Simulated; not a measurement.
# CrRb2F6, PBE: a self-consistent calculation at fixed positions

Program: an electronic-structure code (development build), plane waves with its own PAW datasets. The cell is strained, with displaced atoms. It was generated, and needn't be a real material.

## Input

Lengths are in Å, energies in eV and positions fractional. Keys for the starting density, mixing and convergence are left out.

```yaml
crystal:
  lattice:
    - [-0.046918, 4.259535, 4.238003]
    - [4.286759, -0.04284, 4.233925]
    - [4.253456, 4.222155, -0.009537]
  atoms:
    - { symbol: Cr, position: [0.003883, 0.995373, 0.008785] }
    - { symbol: Rb, position: [0.250255, 0.248841, 0.253231] }
    - { symbol: Rb, position: [0.752519, 0.743622, 0.749015] }
    - { symbol: F, position: [0.806507, 0.193262, 0.204855] }
    - { symbol: F, position: [0.198194, 0.787927, 0.203277] }
    - { symbol: F, position: [0.206065, 0.803056, 0.788575] }
    - { symbol: F, position: [0.804613, 0.201483, 0.790799] }
    - { symbol: F, position: [0.210793, 0.189481, 0.797031] }
    - { symbol: F, position: [0.802344, 0.800072, 0.194456] }
kpoints:
  mp_grid: { grid: [4, 4, 4], shift: [0.0, 0.5, 0.5] }
magnetization:
  spin_polarized: false
scf:
  occupations: { method: fermi_dirac }
  lower_state_search: "off"
hamiltonian:
  pseudopotentials: { kind: paw }
  xc: pbe
basis:
  ecutwfc: 420
```

## Result

- Free energy: -14768.4282 eV per cell, -1640.9365 eV per atom (its zero depends on the PAW datasets)
- Energy extrapolated to zero smearing: -14768.2415 eV per cell
- Valence electrons: 74
- k-points at the start of the run: 32
- Spin: not polarised

Electrons near each atom are the smooth valence density's integral over a sphere (radii in Å: Cr 1.40, Rb 1.40, F 0.96). The spheres may overlap, only waves up to 11 Å⁻¹ are summed, and the values aren't ionic charges.

| Atom | Electrons |
|---|---|
| Cr 1 | 17.62 |
| Rb 2 | 7.46 |
| Rb 3 | 7.45 |
| F 4 | 6.80 |
| F 5 | 6.82 |
| F 6 | 6.76 |
| F 7 | 6.76 |
| F 8 | 6.79 |
| F 9 | 6.80 |

Long-wave Fourier components of the smooth valence density, as the integral over the cell of the density times exp(-iG·r), in electrons:

| h k l | d, Å | Re | Im |
|---|---|---|---|
| 1 0 0 | 4.959 | 23.5 | -0.63 |
| 0 1 0 | 4.952 | 23.5 | 0.62 |
| 0 0 1 | 4.902 | 22.2 | -0.29 |
| 1 1 1 | 4.887 | 23.7 | -0.27 |
| 0 1 1 | 4.293 | 14.0 | 0.59 |
| 1 0 1 | 4.262 | 14.0 | -1.19 |
| 1 1 0 | 4.241 | 14.2 | -0.09 |
| 1 -1 0 | 3.053 | 11.0 | -0.76 |
| 1 0 -1 | 3.022 | 10.4 | 1.13 |
| 1 2 1 | 3.012 | 11.0 | 0.43 |
| 0 1 -1 | 3.008 | 10.5 | 0.73 |
| 2 1 1 | 3.004 | 10.9 | -1.29 |
| 1 1 2 | 2.997 | 10.1 | -1.14 |
| 1 -1 -1 | 2.599 | 5.91 | 0.16 |

This state isn't known to be the ground state. Spin polarisation was switched off, and a magnetic state may lie much lower.
